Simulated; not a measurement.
# B8W4, a composed functional: a self-consistent calculation at fixed positions

Program: an electronic-structure code (development build), plane waves with its own PAW datasets. The cell is a slab in vacuum. It was generated, and needn't be a real material.

## Input

Lengths are in Å, energies in eV and positions fractional. Keys for the starting density, mixing and convergence are left out.

```yaml
crystal:
  lattice:
    - [2.835734, 0.0, 0.0]
    - [1.264425, 13.907159, 0.0]
    - [0.0, 0.0, 19.09139233]
  atoms:
    - { symbol: B, position: [0.472835, 0.982183, 0.46722837] }
    - { symbol: B, position: [0.713371, 0.482018, 0.44522683] }
    - { symbol: B, position: [0.691997, 0.547136, 0.53186361] }
    - { symbol: B, position: [0.94053, 0.042523, 0.50929481] }
    - { symbol: B, position: [0.561604, 0.763035, 0.49883675] }
    - { symbol: B, position: [0.832116, 0.25493, 0.47876975] }
    - { symbol: B, position: [0.328893, 0.270638, 0.52092313] }
    - { symbol: B, position: [0.03246, 0.752736, 0.46026498] }
    - { symbol: W, position: [0.369845, 0.142433, 0.44994926] }
    - { symbol: W, position: [0.110233, 0.673355, 0.55477318] }
    - { symbol: W, position: [0.768692, 0.396542, 0.54999956] }
    - { symbol: W, position: [0.008826, 0.883304, 0.52651432] }
kpoints:
  mp_grid: { grid: [6, 2, 1], shift: [0.5, 0.5, 0.0] }
magnetization:
  spin_polarized: false
scf:
  occupations: { method: fermi_dirac, width: 0.1065 }
  lower_state_search: "off"
hamiltonian:
  pseudopotentials: { kind: paw }
  xc: { exchange: r2scan, correlation: pbe }
efield:
  axis: 3
  dipole_correction: true
basis:
  ecutwfc: 500
```

## Result

- Free energy: -42815.4631 eV per cell, -3567.9553 eV per atom (its zero depends on the PAW datasets)
- Energy extrapolated to zero smearing: -42815.3034 eV per cell
- Valence electrons: 80
- k-points at the start of the run: 6
- Spin: not polarised

Electrons near each atom are the smooth valence density's integral over a sphere (radii in Å: B 1.15, W 1.40). The spheres may overlap, only waves up to 11 Å⁻¹ are summed, and the values aren't ionic charges.

| Atom | Electrons |
|---|---|
| B 1 | 3.01 |
| B 2 | 2.24 |
| B 3 | 2.91 |
| B 4 | 3.01 |
| B 5 | 3.80 |
| B 6 | 3.41 |
| B 7 | 3.32 |
| B 8 | 3.34 |
| W 9 | 12.67 |
| W 10 | 12.64 |
| W 11 | 12.45 |
| W 12 | 12.65 |

Long-wave Fourier components of the smooth valence density, as its integral over the cell times exp(-iG·r), in electrons:

| h k l | d, Å | Re | Im |
|---|---|---|---|
| 0 0 1 | 19.091 | -75.7 | 5.29 |
| 0 1 0 | 13.907 | 1.31 | 2.41 |
| 0 1 1 | 11.241 | -7.38 | -8.67 |
| 0 1 -1 | 11.241 | 3.78 | 3.85 |
| 0 0 2 | 9.546 | 64.0 | -9.62 |
| 0 1 2 | 7.870 | 13.1 | 13.7 |
| 0 1 -2 | 7.870 | -6.97 | -8.85 |
| 0 2 0 | 6.954 | -5.94 | 1.70 |
| 0 2 1 | 6.534 | 0.47 | -2.52 |
| 0 2 -1 | 6.534 | 10.8 | -1.58 |
| 0 0 3 | 6.364 | -47.7 | 12.4 |
| 0 1 3 | 5.787 | -17.4 | -16.5 |
| 0 1 -3 | 5.787 | 8.02 | 11.7 |
| 0 2 2 | 5.620 | 4.72 | 3.68 |

This state isn't known to be the ground state.
